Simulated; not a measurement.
# DyBrBi2O4, PBE: a self-consistent calculation at fixed positions

Program: an electronic-structure code (development build), plane waves with its own PAW datasets. The cell is strained, with displaced atoms. It was generated, and needn't be a real material.

## Input

Lengths are in Å, energies in eV and positions fractional. Keys for the starting density, mixing and convergence are left out.

```yaml
crystal:
  lattice:
    - [3.956215, 0.04675, 0.043732]
    - [0.04675, 3.740159, -0.027946]
    - [0.103267, -0.06599, 9.140545]
  atoms:
    - { symbol: Dy, position: [0.000742, 0.995819, 0.991214] }
    - { symbol: Br, position: [0.012271, 0.997944, 0.502477] }
    - { symbol: Bi, position: [0.506045, 0.477054, 0.733113] }
    - { symbol: Bi, position: [0.501502, 0.492476, 0.274022] }
    - { symbol: O, position: [0.503995, 0.995434, 0.852818] }
    - { symbol: O, position: [0.999969, 0.49086, 0.847029] }
    - { symbol: O, position: [0.507593, 0.00253, 0.156378] }
    - { symbol: O, position: [0.005893, 0.479153, 0.152686] }
kpoints:
  mp_grid: { grid: [5, 5, 2], shift: [0.5, 0.5, 0.0] }
magnetization:
  spin_polarized: false
scf:
  occupations: { method: fermi_dirac }
  lower_state_search: "off"
hamiltonian:
  pseudopotentials: { kind: paw }
  xc: pbe
basis:
  ecutwfc: 420
```

## Result

- Free energy: -40452.2069 eV per cell, -5056.5259 eV per atom (its zero depends on the PAW datasets)
- Energy extrapolated to zero smearing: -40451.8598 eV per cell
- Valence electrons: 81
- k-points at the start of the run: 26
- Spin: not polarised

Electrons near each atom are the smooth valence density's integral over a sphere (radii in Å: Dy 1.40, Br 1.40, Bi 1.40, O 0.95). The spheres may overlap, only waves up to 11 Å⁻¹ are summed, and the values aren't ionic charges.

| Atom | Electrons |
|---|---|
| Dy 1 | 17.97 |
| Br 2 | 6.08 |
| Bi 3 | 12.81 |
| Bi 4 | 12.80 |
| O 5 | 5.74 |
| O 6 | 5.72 |
| O 7 | 5.71 |
| O 8 | 5.67 |

Long-wave Fourier components of the smooth valence density, as the integral over the cell of the density times exp(-iG·r), in electrons:

| h k l | d, Å | Re | Im |
|---|---|---|---|
| 0 0 1 | 9.138 | 22.3 | 0.98 |
| 0 0 2 | 4.569 | -7.61 | 2.70 |
| 1 0 0 | 3.955 | -0.58 | 0.26 |
| 0 1 0 | 3.739 | -0.35 | -2.25 |
| 1 0 1 | 3.660 | 12.6 | 1.27 |
| 1 0 -1 | 3.600 | 13.1 | -0.70 |
| 0 1 -1 | 3.479 | 12.4 | -0.62 |
| 0 1 1 | 3.442 | 13.1 | 0.67 |
| 0 0 3 | 3.046 | -1.88 | 2.58 |
| 1 0 2 | 3.024 | 30.7 | -0.27 |
| 1 0 -2 | 2.957 | 30.1 | -1.12 |
| 0 1 -2 | 2.915 | 30.4 | 1.29 |
| 0 1 2 | 2.872 | 28.6 | 2.73 |
| 1 1 0 | 2.751 | 11.4 | 0.72 |

This state isn't known to be the ground state. Spin polarisation was switched off, and a magnetic state may lie much lower.
